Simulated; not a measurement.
# TbSe, PBE: a self-consistent calculation at fixed positions

Program: an electronic-structure code (development build), plane waves with its own PAW datasets. The cell matches entry 9008739 of the Crystallography Open Database, at 1.022 times its volume per atom.

## Input

Lengths are in Å, energies in eV and positions fractional. Keys for the starting density, mixing and convergence are left out.

```yaml
crystal:
  lattice:
    - [0.0, 2.891147, 2.891147]
    - [2.891147, 0.0, 2.891147]
    - [2.891147, 2.891147, 0.0]
  atoms:
    - { symbol: Tb, position: [0.0, 0.0, 0.0] }
    - { symbol: Se, position: [0.5, 0.5, 0.5] }
kpoints:
  mp_grid: { grid: [5, 5, 5], shift: [0.0, 0.0, 0.0] }
magnetization:
  spin_polarized: false
scf:
  occupations: { method: fermi_dirac, width: 0.0183 }
  lower_state_search: "off"
hamiltonian:
  pseudopotentials: { kind: paw }
  xc: pbe
basis:
  ecutwfc: 420
```

## Result

- Free energy: -15411.3553 eV per cell, -7705.6777 eV per atom (its zero depends on the PAW datasets)
- Energy extrapolated to zero smearing: -15411.3374 eV per cell
- Valence electrons: 35
- k-points at the start of the run: 10
- Spin: not polarised

Electrons near each atom are the smooth valence density's integral over a sphere (radii in Å: Tb 1.40, Se 1.40). The spheres may overlap, only waves up to 11 Å⁻¹ are summed, and the values aren't ionic charges.

| Atom | Electrons |
|---|---|
| Tb 1 | 16.89 |
| Se 2 | 15.19 |

Long-wave Fourier components of the smooth valence density, as its integral over the cell times exp(-iG·r), in electrons:

| h k l | d, Å | Re | Im |
|---|---|---|---|
| 0 0 1 | 3.338 | 0.92 | 0.00 |
| 0 1 0 | 3.338 | 0.92 | 0.00 |
| 1 0 0 | 3.338 | 0.92 | 0.00 |
| 1 1 1 | 3.338 | 0.92 | 0.00 |
| 0 1 1 | 2.891 | 22.0 | 0.00 |
| 1 0 1 | 2.891 | 22.0 | 0.00 |
| 1 1 0 | 2.891 | 22.0 | 0.00 |
| 0 1 -1 | 2.044 | 15.9 | 0.00 |
| 1 0 -1 | 2.044 | 15.9 | 0.00 |
| 1 1 2 | 2.044 | 15.9 | 0.00 |
| 1 2 1 | 2.044 | 15.9 | 0.00 |
| 1 -1 0 | 2.044 | 15.9 | 0.00 |
| 2 1 1 | 2.044 | 15.9 | 0.00 |
| 0 1 2 | 1.743 | -0.35 | 0.00 |

A later search on this cell and these settings reached a state 13 meV per atom lower, so the state above isn't the ground state.
